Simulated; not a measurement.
# Ag4Sb4S8, a composed functional: a self-consistent calculation at fixed positions

Program: an electronic-structure code (development build), plane waves with its own PAW datasets. The cell is strained, with displaced atoms. It was generated, and needn't be a real material.

## Input

Lengths are in Å, energies in eV and positions fractional. Keys for the starting density, mixing and convergence are left out.

```yaml
crystal:
  lattice:
    - [-0.077753, 4.315822, -0.074162]
    - [6.478383, -2.271322, 0.088302]
    - [1.847632, 0.185531, -13.565311]
  atoms:
    - { symbol: Ag, position: [0.950775, 0.959685, 0.739068] }
    - { symbol: Ag, position: [0.033267, 0.012988, 0.268006] }
    - { symbol: Ag, position: [0.395256, 0.962708, 0.514329] }
    - { symbol: Ag, position: [0.407013, 0.996153, 0.001971] }
    - { symbol: Sb, position: [0.29468, 0.522459, 0.360297] }
    - { symbol: Sb, position: [0.761004, 0.549744, 0.118067] }
    - { symbol: Sb, position: [0.719283, 0.489199, 0.60318] }
    - { symbol: Sb, position: [0.272488, 0.492649, 0.887632] }
    - { symbol: S, position: [0.455744, 0.267533, 0.274462] }
    - { symbol: S, position: [0.127647, 0.712497, 0.216811] }
    - { symbol: S, position: [0.388999, 0.656711, 0.693539] }
    - { symbol: S, position: [0.799514, 0.343156, 0.810691] }
    - { symbol: S, position: [0.290889, 0.19475, 0.584672] }
    - { symbol: S, position: [0.046146, 0.749145, 0.929286] }
    - { symbol: S, position: [0.732464, 0.844375, 0.399043] }
    - { symbol: S, position: [0.979845, 0.243787, 0.063552] }
kpoints:
  mp_grid: { grid: [5, 3, 2], shift: [0.5, 0.5, 0.0] }
magnetization:
  spin_polarized: false
scf:
  occupations: { method: fermi_dirac }
  lower_state_search: "off"
hamiltonian:
  pseudopotentials: { kind: paw }
  xc: { exchange: { rpw86: 0.69, slater: 0.31 }, correlation: pbe }
basis:
  ecutwfc: 420
```

## Result

- Free energy: -63250.0426 eV per cell, -3953.1277 eV per atom (its zero depends on the PAW datasets)
- Energy extrapolated to zero smearing: -63250.0326 eV per cell
- Valence electrons: 184
- k-points at the start of the run: 16
- Spin: not polarised

Electrons near each atom are the smooth valence density's integral over a sphere (radii in Å: Ag 1.40, Sb 1.40, S 1.32). The spheres may overlap, only waves up to 11 Å⁻¹ are summed, and the values aren't ionic charges.

| Atom | Electrons |
|---|---|
| Ag 1 | 17.84 |
| Ag 2 | 18.65 |
| Ag 3 | 18.21 |
| Ag 4 | 18.06 |
| Sb 5 | 13.03 |
| Sb 6 | 13.12 |
| Sb 7 | 13.06 |
| Sb 8 | 13.16 |
| S 9 | 5.65 |
| S 10 | 5.61 |
| S 11 | 5.26 |
| S 12 | 5.34 |
| S 13 | 5.66 |
| S 14 | 5.49 |
| S 15 | 5.53 |
| S 16 | 5.15 |

Long-wave Fourier components of the smooth valence density, as the integral over the cell of the density times exp(-iG·r), in electrons:

| h k l | d, Å | Re | Im |
|---|---|---|---|
| 0 0 1 | 13.574 | -1.01 | -2.04 |
| 0 0 2 | 6.787 | -1.61 | -1.43 |
| 0 1 0 | 6.384 | 14.1 | 10.8 |
| 0 1 1 | 6.084 | -7.23 | -3.71 |
| 0 1 -1 | 5.512 | -5.86 | -0.89 |
| 0 1 2 | 4.979 | 0.73 | -1.27 |
| 0 0 3 | 4.525 | 13.4 | 12.5 |
| 0 1 -2 | 4.379 | 4.93 | 1.35 |
| 1 -1 0 | 4.135 | 9.54 | -17.4 |
| 1 0 0 | 4.037 | 1.99 | -18.6 |
| 1 -1 -1 | 3.967 | -4.77 | 3.04 |
| 1 0 1 | 3.947 | 2.73 | -2.10 |
| 1 -1 1 | 3.945 | -12.5 | -5.15 |
| 0 1 3 | 3.937 | 16.8 | -3.71 |

This state isn't known to be the ground state.
